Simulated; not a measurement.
# F11Hf2VNa, r2SCAN: a self-consistent calculation at fixed positions

Program: an electronic-structure code (development build), plane waves with its own PAW datasets. The cell is strained, with displaced atoms. It was generated, and needn't be a real material.

## Input

Lengths are in Å, energies in eV and positions fractional. Keys for the starting density, mixing and convergence are left out.

```yaml
crystal:
  lattice:
    - [4.89321, 3.247468, -0.049559]
    - [4.830987, -3.163648, -0.039259]
    - [3.702589, 0.041918, -7.020593]
  atoms:
    - { symbol: F, position: [0.271055, 0.262801, 0.886974] }
    - { symbol: F, position: [0.736322, 0.717916, 0.106795] }
    - { symbol: Hf, position: [0.497889, 0.509219, 0.775121] }
    - { symbol: Hf, position: [0.500203, 0.487104, 0.228464] }
    - { symbol: V, position: [0.996918, 0.989958, 0.502103] }
    - { symbol: F, position: [0.487746, 0.500607, 0.495297] }
    - { symbol: F, position: [0.230662, 0.794764, 0.678613] }
    - { symbol: F, position: [0.186656, 0.787082, 0.305762] }
    - { symbol: F, position: [0.784655, 0.199451, 0.315927] }
    - { symbol: F, position: [0.789226, 0.223235, 0.693947] }
    - { symbol: F, position: [0.317917, 0.673523, 0.998168] }
    - { symbol: F, position: [0.673186, 0.337309, 0.992998] }
    - { symbol: Na, position: [0.995183, 0.014379, 0.998653] }
    - { symbol: F, position: [0.262606, 0.24994, 0.358149] }
    - { symbol: F, position: [0.745986, 0.748257, 0.647449] }
kpoints:
  mp_grid: { grid: [4, 4, 3], shift: [0.0, 0.0, 0.0] }
magnetization:
  spin_polarized: false
scf:
  occupations: { method: fermi_dirac }
  lower_state_search: "off"
hamiltonian:
  pseudopotentials: { kind: paw }
  xc: r2scan
basis:
  ecutwfc: 500
```

## Result

- Free energy: -44799.7917 eV per cell, -2986.6528 eV per atom (its zero depends on the PAW datasets)
- Energy extrapolated to zero smearing: -44799.5933 eV per cell
- Valence electrons: 151
- k-points at the start of the run: 26
- Spin: not polarised

Electrons near each atom are the smooth valence density's integral over a sphere (radii in Å: F 0.96, Hf 1.40, V 1.40, Na 1.40). The spheres may overlap, only waves up to 11 Å⁻¹ are summed, and the values aren't ionic charges.

| Atom | Electrons |
|---|---|
| F 1 | 6.74 |
| F 2 | 6.75 |
| Hf 3 | 24.45 |
| Hf 4 | 24.33 |
| V 5 | 12.13 |
| F 6 | 6.78 |
| F 7 | 6.83 |
| F 8 | 6.79 |
| F 9 | 6.82 |
| F 10 | 6.81 |
| F 11 | 6.83 |
| F 12 | 6.85 |
| Na 13 | 8.45 |
| F 14 | 6.75 |
| F 15 | 6.75 |

Long-wave Fourier components of the smooth valence density, as its integral over the cell times exp(-iG·r), in electrons:

| h k l | d, Å | Re | Im |
|---|---|---|---|
| 0 0 1 | 6.987 | 2.04 | 0.57 |
| 1 0 0 | 5.168 | -33.2 | -0.25 |
| 0 1 0 | 5.095 | -33.4 | -0.41 |
| 1 0 1 | 4.883 | -13.0 | -0.30 |
| 0 1 1 | 4.807 | -16.7 | -1.07 |
| 1 1 1 | 4.803 | 2.46 | -2.56 |
| 1 1 0 | 4.280 | 77.1 | 1.46 |
| 1 1 2 | 3.699 | -23.6 | 0.80 |
| 1 0 -1 | 3.678 | -8.13 | 1.79 |
| 0 1 -1 | 3.658 | -7.50 | -1.04 |
| 0 0 2 | 3.493 | -19.5 | 1.64 |
| 1 0 2 | 3.382 | 57.1 | -1.66 |
| 0 1 2 | 3.352 | 58.4 | 0.36 |
| 1 -1 0 | 3.205 | 53.3 | -1.43 |

This state isn't known to be the ground state.
